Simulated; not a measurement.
# Rh4La2, PBE0: a self-consistent calculation at fixed positions

Program: an electronic-structure code (development build), plane waves with its own PAW datasets. The cell matches entry 1539384 of the Crystallography Open Database, at 1.006 times its volume per atom.

## Input

Lengths are in Å, energies in eV and positions fractional. Keys for the starting density, mixing and convergence are left out.

```yaml
crystal:
  lattice:
    - [0.0, 3.8222902, 3.8222902]
    - [3.8222902, 0.0, 3.8222902]
    - [3.8222902, 3.8222902, 0.0]
  atoms:
    - { symbol: Rh, position: [0.625, 0.625, 0.625], spin: 1.0 }
    - { symbol: Rh, position: [0.125, 0.625, 0.625], spin: -1.0 }
    - { symbol: Rh, position: [0.625, 0.625, 0.125], spin: 1.0 }
    - { symbol: Rh, position: [0.625, 0.125, 0.625], spin: -1.0 }
    - { symbol: La, position: [0.0, 0.0, 0.0], spin: 0.0 }
    - { symbol: La, position: [0.25, 0.25, 0.25], spin: 0.0 }
kpoints:
  mp_grid: { grid: [4, 4, 4], shift: [0, 0, 0] }
magnetization:
  spin_polarized: true
scf:
  occupations: { method: fermi_dirac, width: 0.0379 }
hamiltonian:
  pseudopotentials: { kind: paw }
  xc: pbe0
basis:
  ecutwfc: 420
```

## Result

- Free energy: -38127.9064 eV per cell, -6354.6511 eV per atom (its zero depends on the PAW datasets)
- Energy extrapolated to zero smearing: -38127.9063 eV per cell
- Valence electrons: 90
- k-points at the start of the run: 18
- Spin: collinear, with every site's spin moment under 0.01 μB

Electrons near each atom are the smooth valence density's integral over a sphere (radii in Å: Rh 1.40, La 1.40). The spheres may overlap, only waves up to 11 Å⁻¹ are summed, and the values aren't ionic charges.

| Atom | Electrons |
|---|---|
| Rh 1 | 16.40 |
| Rh 2 | 16.40 |
| Rh 3 | 16.40 |
| Rh 4 | 16.40 |
| La 5 | 8.30 |
| La 6 | 8.30 |

Long-wave Fourier components of the smooth valence density, as its integral over the cell times exp(-iG·r), in electrons:

| h k l | d, Å | Re | Im |
|---|---|---|---|
| 0 0 1 | 4.414 | -12.7 | 12.7 |
| 0 1 0 | 4.414 | -12.7 | 12.7 |
| 1 0 0 | 4.414 | -12.7 | 12.7 |
| 1 1 1 | 4.414 | -12.7 | -12.7 |
| 1 2 1 | 2.703 | 6.37 | 0.00 |
| 2 1 1 | 2.703 | 6.37 | 0.00 |
| 0 1 -1 | 2.703 | 6.37 | 0.00 |
| 1 0 -1 | 2.703 | 6.37 | 0.00 |
| 1 1 2 | 2.703 | 6.37 | 0.00 |
| 1 -1 0 | 2.703 | 6.36 | 0.00 |
| 1 2 2 | 2.305 | 13.8 | -13.8 |
| 2 1 2 | 2.305 | 13.8 | -13.8 |
| 0 1 2 | 2.305 | 13.8 | 13.8 |
| 0 2 1 | 2.305 | 13.8 | 13.8 |

This state isn't known to be the ground state.
